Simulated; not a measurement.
# YGa, r2SCAN: a self-consistent calculation at fixed positions

Program: an electronic-structure code (development build), plane waves with its own PAW datasets. The system is an isolated atom, molecule or cluster in a periodic box.

## Input

Lengths are in Å, energies in eV and positions fractional. Keys for the starting density, mixing and convergence are left out.

```yaml
crystal:
  lattice:
    - [10.323864, 0.0, 0.0]
    - [0.0, 10.766715, 0.0]
    - [0.0, 0.0, 13.203949]
  atoms:
    - { symbol: "Y", position: [0.390201, 0.005758, 0.716676] }
    - { symbol: Ga, position: [0.441187, 0.860193, 0.927097] }
kpoints:
  mp_grid: { grid: [1, 1, 1], shift: [0.0, 0.0, 0.0] }
magnetization:
  spin_polarized: false
scf:
  occupations: { method: fermi_dirac }
  lower_state_search: "off"
hamiltonian:
  pseudopotentials: { kind: paw }
  xc: r2scan
basis:
  ecutwfc: 500
```

## Result

- Free energy: -7643.7454 eV per cell, -3821.8727 eV per atom (its zero depends on the PAW datasets)
- Energy extrapolated to zero smearing: -7643.5841 eV per cell
- Valence electrons: 24
- k-points at the start of the run: 1
- Spin: not polarised

Electrons near each atom are the smooth valence density's integral over a sphere (radii in Å: Y 1.40, Ga 1.40). The spheres may overlap, only waves up to 11 Å⁻¹ are summed, and the values aren't ionic charges.

| Atom | Electrons |
|---|---|
| Y 1 | 8.68 |
| Ga 2 | 11.53 |

Long-wave Fourier components of the smooth valence density, as its integral over the cell times exp(-iG·r), in electrons:

| h k l | d, Å | Re | Im |
|---|---|---|---|
| 0 0 1 | 13.204 | 9.35 | 15.7 |
| 0 1 0 | 10.767 | 18.1 | 9.35 |
| 1 0 0 | 10.324 | -19.4 | -10.9 |
| 0 1 1 | 8.344 | 1.20 | 21.3 |
| 0 1 -1 | 8.344 | 9.06 | -4.24 |
| 1 0 1 | 8.133 | -0.90 | -15.0 |
| 1 0 -1 | 8.133 | -16.6 | 9.50 |
| 1 1 0 | 7.452 | -11.2 | -17.1 |
| 1 -1 0 | 7.452 | -17.5 | -0.23 |
| 0 0 2 | 6.602 | -0.93 | 5.97 |
| 1 1 1 | 6.490 | 8.32 | -17.5 |
| 1 1 -1 | 6.490 | -12.2 | -0.44 |
| 1 -1 1 | 6.490 | -4.83 | -4.74 |
| 1 -1 -1 | 6.490 | -11.1 | 17.4 |

This state isn't known to be the ground state.
